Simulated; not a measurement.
# Se4CrNb2, PBE: a self-consistent calculation at fixed positions

Program: an electronic-structure code (development build), plane waves with its own PAW datasets. The cell matches entry 1527788 of the Crystallography Open Database, at 1.036 times its volume per atom.

## Input

Lengths are in Å, energies in eV and positions fractional. Keys for the starting density, mixing and convergence are left out.

```yaml
crystal:
  lattice:
    - [0.0, 3.522083, 0.0]
    - [4.021134, -1.761041, 5.559589]
    - [3.076657, 0.0, -5.559589]
  atoms:
    - { symbol: Se, position: [0.6353, 0.2706, 0.9746] }
    - { symbol: Se, position: [0.3647, 0.7294, 0.0254] }
    - { symbol: Cr, position: [0.0, 0.0, 0.0] }
    - { symbol: Se, position: [0.899, 0.798, 0.554] }
    - { symbol: Se, position: [0.101, 0.202, 0.446] }
    - { symbol: Nb, position: [0.2575, 0.515, 0.32] }
    - { symbol: Nb, position: [0.7425, 0.485, 0.68] }
kpoints:
  mp_grid: { grid: [5, 3, 3], shift: [0.0, 0.0, 0.0] }
magnetization:
  spin_polarized: false
scf:
  occupations: { method: fermi_dirac }
  lower_state_search: "off"
hamiltonian:
  pseudopotentials: { kind: paw }
  xc: pbe
total_charge: -1
basis:
  ecutwfc: 420
```

## Result

- Free energy: -34350.0047 eV per cell, -4907.1435 eV per atom (its zero depends on the PAW datasets)
- Energy extrapolated to zero smearing: -34349.9057 eV per cell
- Valence electrons: 105
- k-points at the start of the run: 23
- Spin: not polarised

Electrons near each atom are the smooth valence density's integral over a sphere (radii in Å: Se 1.40, Cr 1.40, Nb 1.40). The spheres may overlap, only waves up to 11 Å⁻¹ are summed, and the values aren't ionic charges.

| Atom | Electrons |
|---|---|
| Se 1 | 15.20 |
| Se 2 | 15.20 |
| Cr 3 | 13.36 |
| Se 4 | 15.32 |
| Se 5 | 15.32 |
| Nb 6 | 11.50 |
| Nb 7 | 11.50 |

Long-wave Fourier components of the smooth valence density, as its integral over the cell times exp(-iG·r), in electrons:

| h k l | d, Å | Re | Im |
|---|---|---|---|
| 0 1 0 | 6.210 | -4.38 | 0.00 |
| 0 0 1 | 5.751 | 4.45 | 0.00 |
| 0 1 -1 | 5.560 | 12.5 | 0.00 |
| 0 1 1 | 3.536 | 4.99 | 0.00 |
| 0 2 -1 | 3.404 | 7.41 | 0.00 |
| 1 0 0 | 3.389 | 12.8 | 0.00 |
| 1 -1 0 | 3.389 | 12.8 | 0.00 |
| 0 1 -2 | 3.174 | 1.67 | 0.00 |
| 0 2 0 | 3.105 | -16.4 | 0.00 |
| 1 0 -1 | 3.080 | -1.77 | 0.00 |
| 1 -1 1 | 3.080 | -1.77 | 0.00 |
| 0 0 2 | 2.876 | 37.5 | 0.00 |
| 1 0 1 | 2.782 | -37.7 | 0.00 |
| 1 -1 -1 | 2.782 | -37.7 | 0.00 |

This state isn't known to be the ground state.
